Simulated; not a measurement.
# Ca16N8H8, r2SCAN: a self-consistent calculation at fixed positions

Program: an electronic-structure code (development build), plane waves with its own PAW datasets. The cell is a slab in vacuum. It was generated, and needn't be a real material.

## Input

Lengths are in Å, energies in eV and positions fractional. Keys for the starting density, mixing and convergence are left out.

```yaml
crystal:
  lattice:
    - [9.940817, 0.0, 0.0]
    - [-0.044861, -7.412099, 0.0]
    - [0.0, 0.0, 23.30217771]
  atoms:
    - { symbol: Ca, position: [0.623262, 0.845295, 0.47703682] }
    - { symbol: Ca, position: [0.095354, 0.344535, 0.6273604] }
    - { symbol: Ca, position: [0.876174, 0.617994, 0.38479198] }
    - { symbol: Ca, position: [0.347988, 0.110463, 0.53178815] }
    - { symbol: Ca, position: [0.911235, 0.112287, 0.36477277] }
    - { symbol: Ca, position: [0.377436, 0.618903, 0.54197034] }
    - { symbol: Ca, position: [0.146502, 0.328859, 0.45094534] }
    - { symbol: Ca, position: [0.6518, 0.845644, 0.61716082] }
    - { symbol: Ca, position: [0.411625, 0.647555, 0.39523327] }
    - { symbol: Ca, position: [0.877699, 0.101462, 0.54518906] }
    - { symbol: Ca, position: [0.140114, 0.908006, 0.47583958] }
    - { symbol: Ca, position: [0.627944, 0.341839, 0.61988221] }
    - { symbol: Ca, position: [0.605918, 0.388939, 0.47448149] }
    - { symbol: Ca, position: [0.118748, 0.921655, 0.61366213] }
    - { symbol: Ca, position: [0.375708, 0.142159, 0.39906322] }
    - { symbol: Ca, position: [0.856149, 0.609377, 0.56202867] }
    - { symbol: "N", position: [0.362077, 0.40714, 0.47104019] }
    - { symbol: "N", position: [0.883161, 0.854768, 0.62146984] }
    - { symbol: "N", position: [0.145389, 0.105223, 0.38341041] }
    - { symbol: "N", position: [0.628286, 0.642623, 0.54981369] }
    - { symbol: "N", position: [0.607273, 0.674264, 0.37961524] }
    - { symbol: "N", position: [0.117671, 0.116152, 0.53669622] }
    - { symbol: "N", position: [0.363115, 0.904355, 0.46992381] }
    - { symbol: "N", position: [0.871636, 0.344422, 0.62399821] }
    - { symbol: H, position: [0.918402, 0.328617, 0.47618215] }
    - { symbol: H, position: [0.344536, 0.89524, 0.60772897] }
    - { symbol: H, position: [0.594706, 0.171943, 0.38760554] }
    - { symbol: H, position: [0.119275, 0.60864, 0.53775609] }
    - { symbol: H, position: [0.130389, 0.641861, 0.39197542] }
    - { symbol: H, position: [0.603095, 0.134884, 0.5477357] }
    - { symbol: H, position: [0.908199, 0.853334, 0.47600304] }
    - { symbol: H, position: [0.37005, 0.344981, 0.63522723] }
kpoints:
  mp_grid: { grid: [2, 3, 1], shift: [0.5, 0.5, 0.0] }
magnetization:
  spin_polarized: false
scf:
  occupations: { method: fermi_dirac }
  lower_state_search: "off"
hamiltonian:
  pseudopotentials: { kind: paw }
  xc: r2scan
efield:
  axis: 3
  dipole_correction: true
basis:
  ecutwfc: 500
```

## Result

- Free energy: -32363.5955 eV per cell, -1011.3624 eV per atom (its zero depends on the PAW datasets)
- Energy extrapolated to zero smearing: -32363.5255 eV per cell
- Valence electrons: 208
- k-points at the start of the run: 3
- Spin: not polarised

Electrons near each atom are the smooth valence density's integral over a sphere (radii in Å: Ca 1.40, N 1.02, H 0.66). The spheres may overlap, only waves up to 11 Å⁻¹ are summed, and the values aren't ionic charges.

| Atom | Electrons |
|---|---|
| Ca 1 | 8.55 |
| Ca 2 | 8.50 |
| Ca 3 | 8.28 |
| Ca 4 | 8.84 |
| Ca 5 | 8.37 |
| Ca 6 | 8.54 |
| Ca 7 | 8.68 |
| Ca 8 | 8.67 |
| Ca 9 | 8.78 |
| Ca 10 | 8.55 |
| Ca 11 | 8.83 |
| Ca 12 | 8.43 |
| Ca 13 | 8.47 |
| Ca 14 | 8.58 |
| Ca 15 | 8.59 |
| Ca 16 | 8.67 |
| N 17 | 4.78 |
| N 18 | 4.65 |
| N 19 | 4.64 |
| N 20 | 4.83 |
| N 21 | 4.61 |
| N 22 | 4.86 |
| N 23 | 4.82 |
| N 24 | 4.65 |
| H 25 | 0.60 |
| H 26 | 0.64 |
| H 27 | 0.61 |
| H 28 | 0.60 |
| H 29 | 0.59 |
| H 30 | 0.65 |
| H 31 | 0.62 |
| H 32 | 0.59 |

Long-wave Fourier components of the smooth valence density, as the integral over the cell of the density times exp(-iG·r), in electrons:

| h k l | d, Å | Re | Im |
|---|---|---|---|
| 0 0 1 | 23.302 | -176 | 5.96 |
| 0 0 2 | 11.651 | 97.5 | -8.89 |
| 1 0 0 | 9.941 | 1.06 | -2.05 |
| 1 0 1 | 9.143 | -6.93 | 12.3 |
| 1 0 -1 | 9.143 | 12.7 | -1.88 |
| 0 0 3 | 7.767 | -14.7 | 7.69 |
| 1 0 2 | 7.562 | 5.32 | -24.2 |
| 1 0 -2 | 7.562 | -28.5 | -0.23 |
| 0 1 0 | 7.412 | 7.98 | -1.97 |
| 0 1 1 | 7.063 | -6.05 | 0.15 |
| 0 1 -1 | 7.063 | -8.07 | 1.13 |
| 0 1 2 | 6.254 | 4.77 | 1.37 |
| 0 1 -2 | 6.254 | 5.21 | 2.52 |
| 1 0 3 | 6.120 | -1.14 | 30.6 |

This state isn't known to be the ground state.
